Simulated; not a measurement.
# Cs2NaVCl6, revPBE: a self-consistent calculation at fixed positions

Program: an electronic-structure code (development build), plane waves with its own PAW datasets. The cell is strained, with displaced atoms. It was generated, and needn't be a real material.

## Input

Lengths are in Å, energies in eV and positions fractional. Keys for the starting density, mixing and convergence are left out.

```yaml
crystal:
  lattice:
    - [0.005936, 5.159091, 5.062414]
    - [5.351224, -0.02853, 5.096879]
    - [5.30788, 5.150212, 0.014814]
  atoms:
    - { symbol: Cs, position: [0.240956, 0.252986, 0.26139] }
    - { symbol: Cs, position: [0.777399, 0.718631, 0.762521] }
    - { symbol: Na, position: [0.543867, 0.490644, 0.500125] }
    - { symbol: V, position: [0.957885, 0.027143, 0.000454] }
    - { symbol: Cl, position: [0.259072, 0.769712, 0.754184] }
    - { symbol: Cl, position: [0.786797, 0.211952, 0.768796] }
    - { symbol: Cl, position: [0.758376, 0.238691, 0.235072] }
    - { symbol: Cl, position: [0.2236, 0.766753, 0.231182] }
    - { symbol: Cl, position: [0.744189, 0.78631, 0.235446] }
    - { symbol: Cl, position: [0.21669, 0.245591, 0.736007] }
kpoints:
  mp_grid: { grid: [3, 3, 3], shift: [0.0, 0.5, 0.0] }
magnetization:
  spin_polarized: false
scf:
  occupations: { method: fermi_dirac, width: 0.0366 }
  lower_state_search: "off"
hamiltonian:
  pseudopotentials: { kind: paw }
  xc: revpbe
basis:
  ecutwfc: 420
```

## Result

- Free energy: -22267.4051 eV per cell, -2226.7405 eV per atom (its zero depends on the PAW datasets)
- Energy extrapolated to zero smearing: -22267.3495 eV per cell
- Valence electrons: 82
- k-points at the start of the run: 14
- Spin: not polarised

Electrons near each atom are the smooth valence density's integral over a sphere (radii in Å: Cs 1.40, Na 1.40, V 1.40, Cl 1.28). The spheres may overlap, only waves up to 11 Å⁻¹ are summed, and the values aren't ionic charges.

| Atom | Electrons |
|---|---|
| Cs 1 | 6.71 |
| Cs 2 | 6.71 |
| Na 3 | 8.27 |
| V 4 | 12.25 |
| Cl 5 | 6.22 |
| Cl 6 | 6.38 |
| Cl 7 | 6.26 |
| Cl 8 | 6.22 |
| Cl 9 | 6.30 |
| Cl 10 | 6.25 |

Long-wave Fourier components of the smooth valence density, as the integral over the cell of the density times exp(-iG·r), in electrons:

| h k l | d, Å | Re | Im |
|---|---|---|---|
| 0 1 0 | 6.029 | 6.40 | -2.38 |
| 1 1 1 | 5.985 | 9.38 | 2.91 |
| 1 0 0 | 5.976 | 7.96 | 4.83 |
| 0 0 1 | 5.963 | 5.41 | -0.01 |
| 0 1 1 | 5.326 | 17.8 | -1.06 |
| 1 0 1 | 5.169 | 17.7 | 4.73 |
| 1 1 0 | 5.072 | 17.8 | -1.82 |
| 1 -1 0 | 3.723 | 14.8 | 3.53 |
| 1 1 2 | 3.696 | 15.8 | -0.14 |
| 1 2 1 | 3.691 | 16.4 | -0.07 |
| 1 0 -1 | 3.656 | 15.1 | 0.92 |
| 0 1 -1 | 3.627 | 16.0 | 0.76 |
| 2 1 1 | 3.613 | 15.1 | -3.83 |
| 0 2 1 | 3.204 | 4.46 | -3.54 |

This state isn't known to be the ground state.
